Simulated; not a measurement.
# Lu4S8Na3, r2SCAN: a self-consistent calculation at fixed positions

Program: an electronic-structure code (development build), plane waves with its own PAW datasets. The cell is a crystal's, with a point defect. It was generated, and needn't be a real material.

## Input

Lengths are in Å, energies in eV and positions fractional. Keys for the starting density, mixing and convergence are left out.

```yaml
crystal:
  lattice:
    - [3.761166, 6.410882, -0.248679]
    - [-3.942933, 6.515825, -0.139686]
    - [-0.061792, -2.34389, 6.886597]
  atoms:
    - { symbol: Lu, position: [0.997905, 0.001048, 0.009754] }
    - { symbol: Lu, position: [0.951359, 0.526239, 0.014022] }
    - { symbol: Lu, position: [0.511345, 0.985685, 0.999331] }
    - { symbol: Lu, position: [0.516791, 0.488976, 0.988878] }
    - { symbol: S, position: [0.132523, 0.155185, 0.804399] }
    - { symbol: S, position: [0.140671, 0.631261, 0.79897] }
    - { symbol: S, position: [0.609175, 0.137838, 0.781163] }
    - { symbol: S, position: [0.618037, 0.61805, 0.795054] }
    - { symbol: S, position: [0.365699, 0.386063, 0.211707] }
    - { symbol: S, position: [0.370962, 0.84867, 0.230316] }
    - { symbol: S, position: [0.887384, 0.356573, 0.213345] }
    - { symbol: S, position: [0.856397, 0.885757, 0.222877] }
    - { symbol: Na, position: [0.259365, 0.239138, 0.516498] }
    - { symbol: Na, position: [0.750762, 0.244318, 0.50392] }
    - { symbol: Na, position: [0.779267, 0.73981, 0.484232] }
kpoints:
  mp_grid: { grid: [3, 3, 3], shift: [0.0, 0.0, 0.5] }
magnetization:
  spin_polarized: true
scf:
  occupations: { method: fermi_dirac }
hamiltonian:
  pseudopotentials: { kind: paw }
  xc: r2scan
total_charge: 2
basis:
  ecutwfc: 500
```

## Result

- Free energy: -70727.9234 eV per cell, -4715.1949 eV per atom (its zero depends on the PAW datasets)
- Energy extrapolated to zero smearing: -70727.7918 eV per cell
- Valence electrons: 173
- k-points at the start of the run: 14
- Spin: collinear
- Total spin moment of the cell: about -0.8 μB

Electrons near each atom are the smooth valence density's integral over a sphere (radii in Å: Lu 1.40, S 1.32, Na 1.40). The spheres may overlap, only waves up to 11 Å⁻¹ are summed, and the values aren't ionic charges. The spin moments are the program's own, from other spheres that don't overlap.

| Atom | Electrons | Spin moment, μB |
|---|---|---|
| Lu 1 | 22.87 | 0.00 |
| Lu 2 | 23.03 | -0.01 |
| Lu 3 | 22.91 | -0.01 |
| Lu 4 | 23.07 | 0.00 |
| S 5 | 5.27 | -0.16 |
| S 6 | 5.28 | -0.06 |
| S 7 | 5.40 | -0.01 |
| S 8 | 5.54 | -0.03 |
| S 9 | 5.14 | -0.33 |
| S 10 | 5.24 | -0.02 |
| S 11 | 5.48 | -0.01 |
| S 12 | 5.45 | -0.02 |
| Na 13 | 8.24 | 0.00 |
| Na 14 | 8.20 | -0.01 |
| Na 15 | 8.21 | 0.00 |

Long-wave Fourier components of the smooth valence density, as its integral over the cell times exp(-iG·r), in electrons:

| h k l | d, Å | Re | Im |
|---|---|---|---|
| 0 0 1 | 6.811 | 75.8 | -1.90 |
| 0 1 0 | 6.604 | -0.70 | -4.84 |
| 1 0 0 | 6.395 | -0.72 | 17.8 |
| 1 1 0 | 6.053 | -6.96 | -2.88 |
| 1 1 -1 | 5.606 | 8.39 | -6.63 |
| 1 0 -1 | 5.242 | -3.90 | 8.32 |
| 0 1 -1 | 5.194 | -4.36 | 12.5 |
| 0 1 1 | 4.390 | 2.11 | 9.00 |
| 1 0 1 | 4.240 | 0.86 | -3.65 |
| 1 1 1 | 3.896 | 7.04 | -3.78 |
| 1 -1 0 | 3.850 | 8.97 | -8.64 |
| 1 2 -1 | 3.699 | 2.18 | 9.91 |
| 2 1 -1 | 3.640 | 7.86 | -14.1 |
| 1 2 0 | 3.628 | -1.59 | -7.74 |

This state isn't known to be the ground state.
